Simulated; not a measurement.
# La2O2I2, ωPBEh: a self-consistent calculation at fixed positions

Program: an electronic-structure code (development build), plane waves with its own PAW datasets. The cell is a known structure type with other elements put in, at an estimated volume. It was generated, and needn't be a real material.

## Input

Lengths are in Å, energies in eV and positions fractional. Keys for the starting density, mixing and convergence are left out.

```yaml
crystal:
  lattice:
    - [3.947452, 0.0, 0.0]
    - [0.0, 3.947452, 0.0]
    - [0.0, 0.0, 9.081215]
  atoms:
    - { symbol: La, position: [0.0, 0.5, 0.12] }
    - { symbol: La, position: [0.5, 0.0, 0.88] }
    - { symbol: O, position: [0.0, 0.0, 0.0] }
    - { symbol: O, position: [0.5, 0.5, 0.0] }
    - { symbol: I, position: [0.0, 0.5, 0.675] }
    - { symbol: I, position: [0.5, 0.0, 0.325] }
kpoints:
  mp_grid: { grid: [3, 3, 1], shift: [0, 0, 0] }
magnetization:
  spin_polarized: false
scf:
  occupations: { method: fermi_dirac, width: 0.0112 }
hamiltonian:
  pseudopotentials: { kind: paw }
  xc: wpbeh
basis:
  ecutwfc: 420
```

## Result

The hybrid ran on the mesh above. Its free energy and density were then corrected to a 5×5×2 mesh, by adding the change that a PBE run showed between the two meshes.

- Free energy: -28674.1588 eV per cell, -4779.0265 eV per atom (its zero depends on the PAW datasets)
- Valence electrons: 68
- k-points at the start of the run: 3
- Spin: not polarised

Electrons near each atom are the smooth valence density's integral over a sphere (radii in Å: La 1.40, O 0.95, I 1.40). The spheres may overlap, only waves up to 11 Å⁻¹ are summed, and the values aren't ionic charges.

| Atom | Electrons |
|---|---|
| La 1 | 8.44 |
| La 2 | 8.44 |
| O 3 | 5.88 |
| O 4 | 5.88 |
| I 5 | 15.19 |
| I 6 | 15.19 |

Long-wave Fourier components of the smooth valence density, as its integral over the cell times exp(-iG·r), in electrons:

| h k l | d, Å | Re | Im |
|---|---|---|---|
| 0 0 1 | 9.081 | 11.2 | 0.00 |
| 0 0 2 | 4.541 | -3.92 | 0.00 |
| 0 1 1 | 3.620 | 0.00 | -13.7 |
| 0 1 -1 | 3.620 | 0.00 | 13.7 |
| 1 0 1 | 3.620 | 0.00 | 13.7 |
| 1 0 -1 | 3.620 | 0.00 | -13.7 |
| 0 0 3 | 3.027 | 24.0 | 0.00 |
| 0 1 2 | 2.979 | 0.00 | 24.3 |
| 0 1 -2 | 2.979 | 0.00 | -24.3 |
| 1 0 2 | 2.979 | 0.00 | -24.3 |
| 1 0 -2 | 2.979 | 0.00 | 24.3 |
| 1 1 0 | 2.791 | -17.2 | 0.00 |
| 1 -1 0 | 2.791 | -17.2 | 0.00 |
| 1 1 1 | 2.668 | 11.9 | 0.00 |

This state isn't known to be the ground state.
